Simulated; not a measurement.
# Se6Br6Ag, PBE: a self-consistent calculation at fixed positions

Program: an electronic-structure code (development build), plane waves with its own PAW datasets. The cell is a known structure type with other elements put in, at an estimated volume. It was generated, and needn't be a real material.

## Input

Lengths are in Å, energies in eV and positions fractional. Keys for the starting density, mixing and convergence are left out.

```yaml
crystal:
  lattice:
    - [0.0, 4.769377, 0.0]
    - [9.075859, -2.384688, 0.0]
    - [4.567524, 0.0, -8.325491]
  atoms:
    - { symbol: Se, position: [0.88622, 0.77244, 0.64195] }
    - { symbol: Se, position: [0.11378, 0.22756, 0.35805] }
    - { symbol: Br, position: [0.71559, 0.43118, 0.6898] }
    - { symbol: Br, position: [0.28441, 0.56882, 0.3102] }
    - { symbol: Ag, position: [0.0, 0.0, 0.0] }
    - { symbol: Br, position: [0.84841, 0.69682, 0.37681] }
    - { symbol: Br, position: [0.15159, 0.30318, 0.62319] }
    - { symbol: Se, position: [0.81636, 0.63272, 0.09872] }
    - { symbol: Se, position: [0.18364, 0.36728, 0.90128] }
    - { symbol: Se, position: [0.53957, 0.07914, 0.74738] }
    - { symbol: Se, position: [0.46043, 0.92086, 0.25262] }
    - { symbol: Br, position: [0.68426, 0.36852, 0.4315] }
    - { symbol: Br, position: [0.31574, 0.63148, 0.5685] }
kpoints:
  mp_grid: { grid: [4, 3, 2], shift: [0.0, 0.5, 0.0] }
magnetization:
  spin_polarized: false
scf:
  occupations: { method: fermi_dirac }
  lower_state_search: "off"
hamiltonian:
  pseudopotentials: { kind: paw }
  xc: pbe
basis:
  ecutwfc: 420
```

## Result

- Free energy: -57090.0356 eV per cell, -4391.5412 eV per atom (its zero depends on the PAW datasets)
- Energy extrapolated to zero smearing: -57089.8546 eV per cell
- Valence electrons: 157
- k-points at the start of the run: 14
- Spin: not polarised

Electrons near each atom are the smooth valence density's integral over a sphere (radii in Å: Se 1.40, Br 1.40, Ag 1.40). The spheres may overlap, only waves up to 11 Å⁻¹ are summed, and the values aren't ionic charges.

| Atom | Electrons |
|---|---|
| Se 1 | 14.56 |
| Se 2 | 14.56 |
| Br 3 | 6.03 |
| Br 4 | 6.03 |
| Ag 5 | 17.77 |
| Br 6 | 6.04 |
| Br 7 | 6.04 |
| Se 8 | 14.60 |
| Se 9 | 14.60 |
| Se 10 | 14.61 |
| Se 11 | 14.61 |
| Br 12 | 6.03 |
| Br 13 | 6.03 |

Long-wave Fourier components of the smooth valence density, as its integral over the cell times exp(-iG·r), in electrons:

| h k l | d, Å | Re | Im |
|---|---|---|---|
| 0 0 1 | 8.325 | -1.60 | 0.00 |
| 0 1 1 | 7.981 | 25.9 | 0.00 |
| 0 1 0 | 7.957 | 4.85 | 0.00 |
| 0 1 2 | 4.743 | 25.6 | 0.00 |
| 0 1 -1 | 4.728 | -1.11 | 0.00 |
| 1 0 0 | 4.569 | 20.3 | 0.00 |
| 1 -1 0 | 4.569 | 20.3 | 0.00 |
| 0 2 1 | 4.538 | 27.4 | 0.00 |
| 1 0 1 | 4.261 | 6.79 | 0.00 |
| 1 -1 -1 | 4.261 | 6.79 | 0.00 |
| 0 0 2 | 4.163 | -7.97 | 0.00 |
| 0 2 2 | 3.990 | -13.3 | 0.00 |
| 0 2 0 | 3.978 | 0.19 | 0.00 |
| 1 0 -1 | 3.791 | 16.7 | 0.00 |

This state isn't known to be the ground state.
